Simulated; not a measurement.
# CoCO2, PBE0: a self-consistent calculation at fixed positions

Program: an electronic-structure code (development build), plane waves with its own PAW datasets. The system is an isolated atom, molecule or cluster in a periodic box.

## Input

Lengths are in Å, energies in eV and positions fractional. Keys for the starting density, mixing and convergence are left out.

```yaml
crystal:
  lattice:
    - [13.521808, 0.0, 0.0]
    - [0.0, 14.588388, 0.0]
    - [0.0, 0.0, 12.577623]
  atoms:
    - { symbol: Co, position: [0.583444558, 0.53393021, 0.467825224], spin: 3 }
    - { symbol: C, position: [0.476004019, 0.441384031, 0.455624713] }
    - { symbol: O, position: [0.416555442, 0.386100422, 0.447825714] }
    - { symbol: O, position: [0.5504897, 0.613899578, 0.552174286] }
kpoints:
  mp_grid: { grid: [1, 1, 1], shift: [0, 0, 0] }
magnetization:
  spin_polarized: true
scf:
  occupations: { method: fermi_dirac }
hamiltonian:
  pseudopotentials: { kind: paw }
  xc: pbe0
basis:
  ecutwfc: 420
```

## Result

- Free energy: -6504.2298 eV per cell, -1626.0575 eV per atom (its zero depends on the PAW datasets)
- Energy extrapolated to zero smearing: -6504.2298 eV per cell
- Valence electrons: 33
- k-points at the start of the run: 1
- Spin: collinear
- Total spin moment of the cell: about 3.0 μB

Electrons near each atom are the smooth valence density's integral over a sphere (radii in Å: Co 1.39, C 1.06, O 0.95). The spheres may overlap, only waves up to 11 Å⁻¹ are summed, and the values aren't ionic charges. The spin moments are the program's own, from other spheres that don't overlap.

| Atom | Electrons | Spin moment, μB |
|---|---|---|
| Co 1 | 17.08 | 1.87 |
| C 2 | 4.76 | -0.01 |
| O 3 | 5.99 | -0.02 |
| O 4 | 5.59 | 0.53 |

Long-wave Fourier components of the smooth valence density, as its integral over the cell times exp(-iG·r), in electrons:

| h k l | d, Å | Re | Im |
|---|---|---|---|
| 0 1 0 | 14.588 | -28.8 | 2.40 |
| 1 0 0 | 13.522 | -29.1 | 6.54 |
| 0 0 1 | 12.578 | -31.1 | -4.09 |
| 1 1 0 | 9.917 | 20.2 | -8.80 |
| 1 -1 0 | 9.917 | 30.4 | -4.31 |
| 0 1 1 | 9.526 | 25.0 | 1.59 |
| 0 1 -1 | 9.526 | 29.5 | -6.26 |
| 1 0 1 | 9.209 | 27.3 | -2.90 |
| 1 0 -1 | 9.209 | 27.6 | -9.80 |
| 1 1 1 | 7.787 | -17.3 | 5.77 |
| 1 1 -1 | 7.787 | -21.0 | 11.3 |
| 1 -1 1 | 7.787 | -31.0 | 0.26 |
| 1 -1 -1 | 7.787 | -26.5 | 8.10 |
| 0 2 0 | 7.294 | 18.4 | -4.53 |

This state isn't known to be the ground state.
